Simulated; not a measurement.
# Mn2F4, PBE +U: a self-consistent calculation at fixed positions

Program: an electronic-structure code (development build), plane waves with its own PAW datasets. The cell is a known structure type with other elements put in, at an estimated volume. It was generated, and needn't be a real material.

## Input

Lengths are in Å, energies in eV and positions fractional. Keys for the starting density, mixing and convergence are left out.

```yaml
crystal:
  lattice:
    - [4.96890635, 0.0, 0.0]
    - [0.0, 4.96890635, 0.0]
    - [0.0, 0.0, 3.26631892]
  atoms:
    - { symbol: Mn, position: [0.0, 0.0, 0.0], spin: 5.0 }
    - { symbol: Mn, position: [0.5, 0.5, 0.5], spin: -5.0 }
    - { symbol: F, position: [0.304, 0.304, 0.0] }
    - { symbol: F, position: [0.696, 0.696, 0.0] }
    - { symbol: F, position: [0.804, 0.196, 0.5] }
    - { symbol: F, position: [0.196, 0.804, 0.5] }
kpoints:
  mp_grid: { grid: [4, 4, 6], shift: [0.0, 0.0, 0.5] }
magnetization:
  spin_polarized: true
scf:
  occupations: { method: fermi_dirac }
hamiltonian:
  pseudopotentials: { kind: paw }
  xc: pbe
  hubbard:
    projectors: all-electron-ortho-atomic
    sites: [{ species: Mn, l: d, u_eff: 1.71 }]
basis:
  ecutwfc: 420
```

## Result

- Free energy: -11033.6344 eV per cell, -1838.9391 eV per atom (its zero depends on the PAW datasets)
- Energy extrapolated to zero smearing: -11033.6344 eV per cell
- Valence electrons: 58
- k-points at the start of the run: 21
- Spin: collinear
- Total spin moment of the cell: about 0.0 μB

Electrons near each atom are the smooth valence density's integral over a sphere (radii in Å: Mn 1.40, F 0.96). The spheres may overlap, only waves up to 11 Å⁻¹ are summed, and the values aren't ionic charges. The spin moments are the program's own, from other spheres that don't overlap.

| Atom | Electrons | Spin moment, μB |
|---|---|---|
| Mn 1 | 14.04 | 4.22 |
| Mn 2 | 14.04 | -4.22 |
| F 3 | 6.73 | -0.03 |
| F 4 | 6.73 | -0.03 |
| F 5 | 6.73 | 0.03 |
| F 6 | 6.73 | 0.03 |

Long-wave Fourier components of the smooth valence density, as its integral over the cell times exp(-iG·r), in electrons:

| h k l | d, Å | Re | Im |
|---|---|---|---|
| 1 1 0 | 3.514 | 24.9 | 0.00 |
| 1 -1 0 | 3.514 | 24.9 | 0.00 |
| 0 1 1 | 2.729 | 12.6 | 0.00 |
| 0 1 -1 | 2.729 | 12.6 | 0.00 |
| 1 0 1 | 2.729 | 12.6 | 0.00 |
| 1 0 -1 | 2.729 | 12.6 | 0.00 |
| 0 2 0 | 2.485 | 3.21 | 0.00 |
| 2 0 0 | 2.485 | 3.21 | 0.00 |
| 1 1 1 | 2.392 | -16.9 | 0.00 |
| 1 1 -1 | 2.392 | -16.9 | 0.00 |
| 1 -1 1 | 2.392 | 16.9 | 0.00 |
| 1 -1 -1 | 2.392 | 16.9 | 0.00 |
| 1 2 0 | 2.222 | 10.5 | 0.00 |
| 1 -2 0 | 2.222 | -10.5 | 0.00 |

This state isn't known to be the ground state.
